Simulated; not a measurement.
# Cd4W4O16F, r2SCAN: a self-consistent calculation at fixed positions

Program: an electronic-structure code (development build), plane waves with its own PAW datasets. The cell is a crystal's, with a point defect. It was generated, and needn't be a real material.

## Input

Lengths are in Å, energies in eV and positions fractional. Keys for the starting density, mixing and convergence are left out.

```yaml
crystal:
  lattice:
    - [-2.528846, 7.743308, 5.661422]
    - [5.059207, 0.000461, 6.1e-05]
    - [2.529767, 2.677184, -5.794137]
  atoms:
    - { symbol: Cd, position: [0.178829, 0.133373, 0.928492] }
    - { symbol: Cd, position: [0.688744, 0.125486, 0.440635] }
    - { symbol: Cd, position: [0.305391, 0.878985, 0.555916] }
    - { symbol: Cd, position: [0.814658, 0.863943, 0.063282] }
    - { symbol: W, position: [0.445523, 0.622078, 0.190491] }
    - { symbol: W, position: [0.940987, 0.611448, 0.688281] }
    - { symbol: W, position: [0.065435, 0.380161, 0.318376] }
    - { symbol: W, position: [0.562814, 0.383452, 0.802177] }
    - { symbol: O, position: [0.47193, 0.261772, 0.406659] }
    - { symbol: O, position: [0.972305, 0.273656, 0.905662] }
    - { symbol: O, position: [0.385561, 0.130658, 0.805147] }
    - { symbol: O, position: [0.882347, 0.130049, 0.302574] }
    - { symbol: O, position: [0.314169, 0.821439, 0.234037] }
    - { symbol: O, position: [0.81437, 0.813648, 0.745412] }
    - { symbol: O, position: [0.16091, 0.447999, 0.585105] }
    - { symbol: O, position: [0.652005, 0.437064, 0.091117] }
    - { symbol: O, position: [0.02577, 0.73204, 0.101018] }
    - { symbol: O, position: [0.528675, 0.729879, 0.61536] }
    - { symbol: O, position: [0.117822, 0.871575, 0.709182] }
    - { symbol: O, position: [0.622721, 0.873281, 0.19092] }
    - { symbol: O, position: [0.183551, 0.195247, 0.263577] }
    - { symbol: O, position: [0.687628, 0.199318, 0.75416] }
    - { symbol: O, position: [0.345124, 0.551903, 0.910965] }
    - { symbol: O, position: [0.844829, 0.552428, 0.40976] }
    - { symbol: F, position: [0.826357, 0.401487, 0.039899] }
kpoints:
  mp_grid: { grid: [2, 4, 3], shift: [0.0, 0.0, 0.0] }
magnetization:
  spin_polarized: false
scf:
  occupations: { method: tetrahedron }
  lower_state_search: "off"
hamiltonian:
  pseudopotentials: { kind: paw }
  xc: r2scan
basis:
  ecutwfc: 500
```

## Result

- Free energy: -84563.9009 eV per cell, -3382.5560 eV per atom (its zero depends on the PAW datasets)
- Valence electrons: 239
- k-points at the start of the run: 14
- Spin: not polarised

Electrons near each atom are the smooth valence density's integral over a sphere (radii in Å: Cd 1.40, W 1.40, O 0.95, F 0.96). The spheres may overlap, only waves up to 11 Å⁻¹ are summed, and the values aren't ionic charges.

| Atom | Electrons |
|---|---|
| Cd 1 | 18.65 |
| Cd 2 | 18.64 |
| Cd 3 | 18.63 |
| Cd 4 | 18.66 |
| W 5 | 12.62 |
| W 6 | 12.72 |
| W 7 | 12.89 |
| W 8 | 13.00 |
| O 9 | 5.69 |
| O 10 | 5.74 |
| O 11 | 5.68 |
| O 12 | 5.64 |
| O 13 | 5.63 |
| O 14 | 5.63 |
| O 15 | 5.69 |
| O 16 | 5.62 |
| O 17 | 5.70 |
| O 18 | 5.76 |
| O 19 | 5.69 |
| O 20 | 5.69 |
| O 21 | 5.71 |
| O 22 | 5.71 |
| O 23 | 5.61 |
| O 24 | 5.65 |
| F 25 | 6.71 |

Long-wave Fourier components of the smooth valence density, as its integral over the cell times exp(-iG·r), in electrons:

| h k l | d, Å | Re | Im |
|---|---|---|---|
| 1 0 0 | 9.404 | 4.96 | 6.46 |
| 0 0 1 | 6.257 | 5.39 | -0.32 |
| 1 0 -1 | 5.760 | 1.76 | 7.43 |
| 1 0 1 | 4.792 | 26.0 | 6.17 |
| 2 0 0 | 4.702 | -21.7 | 2.17 |
| 0 1 0 | 4.632 | 10.7 | -4.74 |
| 1 -1 -1 | 4.632 | 16.8 | -3.61 |
| 0 1 1 | 4.474 | -4.88 | -0.48 |
| 1 -1 0 | 4.474 | -4.27 | -3.63 |
| 2 0 -1 | 4.175 | -3.31 | 4.30 |
| 1 1 0 | 3.897 | 0.13 | -6.54 |
| 2 -1 -1 | 3.896 | 3.72 | -5.54 |
| 1 1 1 | 3.630 | -1.96 | -5.32 |
| 2 -1 0 | 3.629 | -0.98 | -5.49 |

This state isn't known to be the ground state.
